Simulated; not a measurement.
# Se2K2Cu2, a composed functional: a self-consistent calculation at fixed positions

Program: an electronic-structure code (development build), plane waves with its own PAW datasets. The cell is a known structure type with other elements put in, then strained and with its atoms displaced. It was generated, and needn't be a real material.

## Input

Lengths are in Å, energies in eV and positions fractional. Keys for the starting density, mixing and convergence are left out.

```yaml
crystal:
  lattice:
    - [4.553736, 0.015198, -0.009338]
    - [0.015198, 4.486423, 0.000945]
    - [-0.015533, 0.001572, 7.559891]
  atoms:
    - { symbol: Se, position: [0.258286, 0.263431, 0.736521] }
    - { symbol: Se, position: [0.740611, 0.767941, 0.275659] }
    - { symbol: K, position: [0.214449, 0.245582, 0.131869] }
    - { symbol: K, position: [0.748682, 0.763265, 0.850332] }
    - { symbol: Cu, position: [0.766742, 0.249976, 0.498863], spin: 1.0 }
    - { symbol: Cu, position: [0.239367, 0.7447, 0.501182], spin: 1.0 }
kpoints:
  mp_grid: { grid: [2, 2, 1], shift: [0, 0, 0] }
magnetization:
  spin_polarized: true
scf:
  occupations: { method: fermi_dirac }
hamiltonian:
  pseudopotentials: { kind: paw }
  xc: { preset: r2scan0, exx: 0.311 }
basis:
  ecutwfc: 500
```

## Result

The hybrid ran on the mesh above. Its free energy and density were then corrected to a 4×4×3 mesh, by adding the change that an r2SCAN run showed between the two meshes.

- Free energy: -27300.5416 eV per cell, -4550.0903 eV per atom (its zero depends on the PAW datasets)
- Valence electrons: 88
- k-points at the start of the run: 4
- Spin: collinear, with every site's spin moment under 0.01 μB

Electrons near each atom are the smooth valence density's integral over a sphere (radii in Å: Se 1.40, K 1.40, Cu 1.40). The spheres may overlap, only waves up to 11 Å⁻¹ are summed, and the values aren't ionic charges.

| Atom | Electrons |
|---|---|
| Se 1 | 14.99 |
| Se 2 | 14.96 |
| K 3 | 7.85 |
| K 4 | 7.85 |
| Cu 5 | 18.08 |
| Cu 6 | 18.08 |

Long-wave Fourier components of the smooth valence density, as the integral over the cell of the density times exp(-iG·r), in electrons:

| h k l | d, Å | Re | Im |
|---|---|---|---|
| 0 0 1 | 7.560 | -29.9 | 0.72 |
| 1 0 0 | 4.554 | 2.81 | 0.09 |
| 0 1 0 | 4.486 | 0.56 | -0.08 |
| 1 0 -1 | 3.908 | -17.7 | -0.36 |
| 1 0 1 | 3.894 | 14.3 | -2.30 |
| 0 1 1 | 3.859 | 16.1 | -3.66 |
| 0 1 -1 | 3.857 | -14.5 | 0.71 |
| 0 0 2 | 3.780 | 5.25 | 1.60 |
| 1 1 0 | 3.207 | -3.20 | 1.18 |
| 1 -1 0 | 3.185 | 3.06 | 4.91 |
| 1 1 -1 | 2.955 | -30.5 | -0.28 |
| 1 1 1 | 2.949 | -34.7 | -1.23 |
| 1 -1 -1 | 2.939 | 30.8 | -1.10 |
| 1 -1 1 | 2.932 | 34.4 | 0.21 |

This state isn't known to be the ground state.
